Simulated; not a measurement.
# Cr2Sm2Se4O2, PBE +U: a self-consistent calculation at fixed positions

Program: an electronic-structure code (development build), plane waves with its own PAW datasets. The cell is a known structure type with other elements put in, at an estimated volume. It was generated, and needn't be a real material.

## Input

Lengths are in Å, energies in eV and positions fractional. Keys for the starting density, mixing and convergence are left out.

```yaml
crystal:
  lattice:
    - [0.0, 0.0, 3.82841665]
    - [0.01003911, -8.22028031, 0.0]
    - [5.95405054, 0.0, 1.91420782]
  atoms:
    - { symbol: Cr, position: [0.5, 0.5, 0.0] }
    - { symbol: Cr, position: [0.0, 0.0, 0.0] }
    - { symbol: Sm, position: [0.26555, 0.79203, 0.4689] }
    - { symbol: Sm, position: [0.73445, 0.20797, 0.5311] }
    - { symbol: Se, position: [0.5426, 0.8019, 0.9148] }
    - { symbol: Se, position: [0.4574, 0.1981, 0.0852] }
    - { symbol: O, position: [0.8348, 0.9404, 0.3304] }
    - { symbol: O, position: [0.1652, 0.0596, 0.6696] }
    - { symbol: Se, position: [0.865, 0.5299, 0.27] }
    - { symbol: Se, position: [0.135, 0.4701, 0.73] }
kpoints:
  mp_grid: { grid: [5, 3, 3], shift: [0.5, 0.0, 0.5] }
magnetization:
  spin_polarized: true
scf:
  occupations: { method: fermi_dirac }
hamiltonian:
  pseudopotentials: { kind: paw }
  xc: pbe
  hubbard:
    projectors: all-electron-ortho-atomic
    sites:
      - { species: Cr, l: d, u_eff: 5.43 }
      - { species: Sm, l: f, u_eff: 2.86 }
basis:
  ecutwfc: 420
```

## Result

- Free energy: -46259.8144 eV per cell, -4625.9814 eV per atom (its zero depends on the PAW datasets)
- Energy extrapolated to zero smearing: -46259.7483 eV per cell
- Valence electrons: 136
- k-points at the start of the run: 23
- Spin: collinear
- Total spin moment of the cell: about 16.3 μB

Electrons near each atom are the smooth valence density's integral over a sphere (radii in Å: Cr 1.40, Sm 1.40, Se 1.40, O 0.95). The spheres may overlap, only waves up to 11 Å⁻¹ are summed, and the values aren't ionic charges. The spin moments are the program's own, from other spheres that don't overlap.

| Atom | Electrons | Spin moment, μB |
|---|---|---|
| Cr 1 | 13.35 | 3.30 |
| Cr 2 | 13.40 | 2.81 |
| Sm 3 | 13.60 | 5.10 |
| Sm 4 | 13.60 | 5.10 |
| Se 5 | 15.13 | -0.25 |
| Se 6 | 15.13 | -0.25 |
| O 7 | 5.66 | -0.11 |
| O 8 | 5.66 | -0.11 |
| Se 9 | 15.14 | -0.21 |
| Se 10 | 15.14 | -0.21 |

Long-wave Fourier components of the smooth valence density, as its integral over the cell times exp(-iG·r), in electrons:

| h k l | d, Å | Re | Im |
|---|---|---|---|
| 0 1 0 | 8.220 | -1.63 | 0.00 |
| 0 0 1 | 5.954 | 14.5 | 0.00 |
| 0 1 1 | 4.825 | -0.39 | 0.00 |
| 0 1 -1 | 4.819 | -0.24 | 0.00 |
| 0 2 0 | 4.110 | 14.1 | 0.00 |
| 1 0 0 | 3.645 | -4.27 | 0.00 |
| 1 0 1 | 3.645 | -4.26 | 0.00 |
| 0 2 1 | 3.384 | 5.89 | 0.00 |
| 0 2 -1 | 3.381 | 22.1 | 0.00 |
| 1 1 1 | 3.332 | -4.44 | 0.00 |
| 1 -1 0 | 3.332 | -4.43 | 0.00 |
| 1 1 0 | 3.331 | 7.70 | 0.00 |
| 1 -1 1 | 3.331 | 7.70 | 0.00 |
| 0 0 2 | 2.977 | 19.0 | 0.00 |

This state isn't known to be the ground state. An open f shell has many self-consistent states, and a run often ends in a higher one.
